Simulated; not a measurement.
# LaO3Lu, PBE: a self-consistent calculation at fixed positions

Program: an electronic-structure code (development build), plane waves with its own PAW datasets. The cell is a known structure type with other elements put in, at an estimated volume. It was generated, and needn't be a real material.

## Input

Lengths are in Å, energies in eV and positions fractional. Keys for the starting density, mixing and convergence are left out.

```yaml
crystal:
  lattice:
    - [4.030007, 0.0, 0.0]
    - [0.0, 4.030007, 0.0]
    - [0.0, 0.0, 4.030007]
  atoms:
    - { symbol: La, position: [0.5, 0.5, 0.5] }
    - { symbol: O, position: [0.5, 0.0, 0.0] }
    - { symbol: O, position: [0.0, 0.5, 0.0] }
    - { symbol: O, position: [0.0, 0.0, 0.5] }
    - { symbol: Lu, position: [0.0, 0.0, 0.0] }
kpoints:
  mp_grid: { grid: [5, 5, 5], shift: [0.5, 0.5, 0.5] }
magnetization:
  spin_polarized: false
scf:
  occupations: { method: fermi_dirac }
  lower_state_search: "off"
hamiltonian:
  pseudopotentials: { kind: paw }
  xc: pbe
basis:
  ecutwfc: 420
```

## Result

- Free energy: -22691.8744 eV per cell, -4538.3749 eV per atom (its zero depends on the PAW datasets)
- Energy extrapolated to zero smearing: -22691.8742 eV per cell
- Valence electrons: 54
- k-points at the start of the run: 10
- Spin: not polarised

Electrons near each atom are the smooth valence density's integral over a sphere (radii in Å: La 1.40, O 0.95, Lu 1.40). The spheres may overlap, only waves up to 11 Å⁻¹ are summed, and the values aren't ionic charges.

| Atom | Electrons |
|---|---|
| La 1 | 8.03 |
| O 2 | 5.80 |
| O 3 | 5.80 |
| O 4 | 5.80 |
| Lu 5 | 24.23 |

Long-wave Fourier components of the smooth valence density, as the integral over the cell of the density times exp(-iG·r), in electrons:

| h k l | d, Å | Re | Im |
|---|---|---|---|
| 0 0 1 | 4.030 | 19.3 | 0.00 |
| 0 1 0 | 4.030 | 19.3 | 0.00 |
| 1 0 0 | 4.030 | 19.3 | 0.00 |
| 0 1 1 | 2.850 | 16.0 | 0.00 |
| 0 1 -1 | 2.850 | 16.0 | 0.00 |
| 1 0 1 | 2.850 | 16.0 | 0.00 |
| 1 0 -1 | 2.850 | 16.0 | 0.00 |
| 1 1 0 | 2.850 | 16.0 | 0.00 |
| 1 -1 0 | 2.850 | 16.0 | 0.00 |
| 1 1 1 | 2.327 | 1.08 | 0.00 |
| 1 1 -1 | 2.327 | 1.08 | 0.00 |
| 1 -1 1 | 2.327 | 1.08 | 0.00 |
| 1 -1 -1 | 2.327 | 1.08 | 0.00 |
| 0 0 2 | 2.015 | 23.4 | 0.00 |

This state isn't known to be the ground state.
